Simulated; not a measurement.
# Cu2Gd2Si2, a composed functional: a self-consistent calculation at fixed positions

Program: an electronic-structure code (development build), plane waves with its own PAW datasets. The cell is a known structure type with other elements put in, at an estimated volume. It was generated, and needn't be a real material.

## Input

Lengths are in Å, energies in eV and positions fractional. Keys for the starting density, mixing and convergence are left out.

```yaml
crystal:
  lattice:
    - [3.99725739, 0.0, 0.0]
    - [0.0, 3.99725739, 0.0]
    - [0.0, 0.0, 7.54796047]
  atoms:
    - { symbol: Cu, position: [0.75, 0.25, 0.0], spin: 1.0 }
    - { symbol: Cu, position: [0.25, 0.75, 0.0], spin: 1.0 }
    - { symbol: Gd, position: [0.25, 0.25, 0.651], spin: 7.0 }
    - { symbol: Gd, position: [0.75, 0.75, 0.349], spin: 7.0 }
    - { symbol: Si, position: [0.25, 0.25, 0.244], spin: 0.0 }
    - { symbol: Si, position: [0.75, 0.75, 0.756], spin: 0.0 }
kpoints:
  mp_grid: { grid: [3, 3, 1], shift: [0, 0, 0] }
magnetization:
  spin_polarized: true
scf:
  occupations: { method: fermi_dirac }
hamiltonian:
  pseudopotentials: { kind: paw }
  xc: { preset: r2scan0, exx: 0.178 }
basis:
  ecutwfc: 500
```

## Result

The hybrid ran on the mesh above. Its free energy and density were then corrected to a 5×5×3 mesh, by adding the change that an r2SCAN run showed between the two meshes.

- Free energy: -33229.4565 eV per cell, -5538.2427 eV per atom (its zero depends on the PAW datasets)
- Valence electrons: 82
- k-points at the start of the run: 3
- Spin: collinear
- Total spin moment of the cell: about 14.4 μB

Electrons near each atom are the smooth valence density's integral over a sphere (radii in Å: Cu 1.40, Gd 1.40, Si 1.40). The spheres may overlap, only waves up to 11 Å⁻¹ are summed, and the values aren't ionic charges. The spin moments are the program's own, from other spheres that don't overlap.

| Atom | Electrons | Spin moment, μB |
|---|---|---|
| Cu 1 | 18.34 | -0.05 |
| Cu 2 | 18.34 | -0.05 |
| Gd 3 | 15.68 | 7.16 |
| Gd 4 | 15.68 | 7.16 |
| Si 5 | 3.35 | -0.14 |
| Si 6 | 3.35 | -0.14 |

Long-wave Fourier components of the smooth valence density, as its integral over the cell times exp(-iG·r), in electrons:

| h k l | d, Å | Re | Im |
|---|---|---|---|
| 0 0 1 | 7.548 | 17.7 | 0.00 |
| 0 0 2 | 3.774 | 20.2 | 0.00 |
| 0 1 1 | 3.533 | 15.8 | 0.00 |
| 0 1 -1 | 3.533 | -15.8 | 0.00 |
| 1 0 1 | 3.533 | 15.8 | 0.00 |
| 1 0 -1 | 3.533 | -15.8 | 0.00 |
| 1 1 0 | 2.826 | 7.16 | 0.00 |
| 1 -1 0 | 2.826 | -7.16 | 0.00 |
| 0 1 2 | 2.744 | -18.1 | 0.00 |
| 0 1 -2 | 2.744 | 18.1 | 0.00 |
| 1 0 2 | 2.744 | -18.1 | 0.00 |
| 1 0 -2 | 2.744 | 18.1 | 0.00 |
| 1 1 1 | 2.647 | 38.3 | 0.00 |
| 1 1 -1 | 2.647 | 38.3 | 0.00 |

This state isn't known to be the ground state.
